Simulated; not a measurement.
# Os2Sb4O, r2SCAN: a self-consistent calculation at fixed positions

Program: an electronic-structure code (development build), plane waves with its own PAW datasets. The cell is a crystal's, with a point defect. It was generated, and needn't be a real material.

## Input

Lengths are in Å, energies in eV and positions fractional. Keys for the starting density, mixing and convergence are left out.

```yaml
crystal:
  lattice:
    - [5.943601, -0.026128, -0.068512]
    - [-0.029463, 6.756433, -0.067708]
    - [-0.036971, -0.032402, 3.305335]
  atoms:
    - { symbol: Os, position: [0.007879, 0.019111, 0.997113] }
    - { symbol: Os, position: [0.488253, 0.508882, 0.529933] }
    - { symbol: Sb, position: [0.162652, 0.351437, 0.961889] }
    - { symbol: Sb, position: [0.780327, 0.671779, 0.048004] }
    - { symbol: Sb, position: [0.682149, 0.139728, 0.433286] }
    - { symbol: Sb, position: [0.318822, 0.873258, 0.493131] }
    - { symbol: O, position: [0.736108, 0.875408, 0.592302] }
kpoints:
  mp_grid: { grid: [3, 3, 5], shift: [0.0, 0.5, 0.0] }
magnetization:
  spin_polarized: false
scf:
  occupations: { method: fermi_dirac }
  lower_state_search: "off"
hamiltonian:
  pseudopotentials: { kind: paw }
  xc: r2scan
total_charge: 1
basis:
  ecutwfc: 500
```

## Result

- Free energy: -49369.4301 eV per cell, -7052.7757 eV per atom (its zero depends on the PAW datasets)
- Energy extrapolated to zero smearing: -49369.3578 eV per cell
- Valence electrons: 97
- k-points at the start of the run: 23
- Spin: not polarised

Electrons near each atom are the smooth valence density's integral over a sphere (radii in Å: Os 1.40, Sb 1.40, O 0.95). The spheres may overlap, only waves up to 11 Å⁻¹ are summed, and the values aren't ionic charges.

| Atom | Electrons |
|---|---|
| Os 1 | 15.07 |
| Os 2 | 14.83 |
| Sb 3 | 13.17 |
| Sb 4 | 13.24 |
| Sb 5 | 13.46 |
| Sb 6 | 13.17 |
| O 7 | 5.85 |

Long-wave Fourier components of the smooth valence density, as its integral over the cell times exp(-iG·r), in electrons:

| h k l | d, Å | Re | Im |
|---|---|---|---|
| 0 1 0 | 6.755 | 7.41 | 3.31 |
| 1 0 0 | 5.942 | -2.01 | 5.35 |
| 1 -1 0 | 4.482 | 19.1 | 8.94 |
| 1 1 0 | 4.442 | 7.23 | -1.36 |
| 0 2 0 | 3.378 | 9.84 | 2.33 |
| 0 0 1 | 3.304 | -3.61 | -0.31 |
| 0 1 -1 | 2.992 | -4.74 | -1.31 |
| 2 0 0 | 2.971 | -10.0 | -4.83 |
| 1 -2 0 | 2.948 | -27.0 | -6.24 |
| 0 1 1 | 2.945 | -5.32 | -6.18 |
| 1 2 0 | 2.925 | 23.5 | -3.58 |
| 1 0 -1 | 2.916 | 25.9 | -2.30 |
| 1 0 1 | 2.860 | 35.1 | -1.39 |
| 2 -1 0 | 2.729 | 13.1 | 7.51 |

This state isn't known to be the ground state.
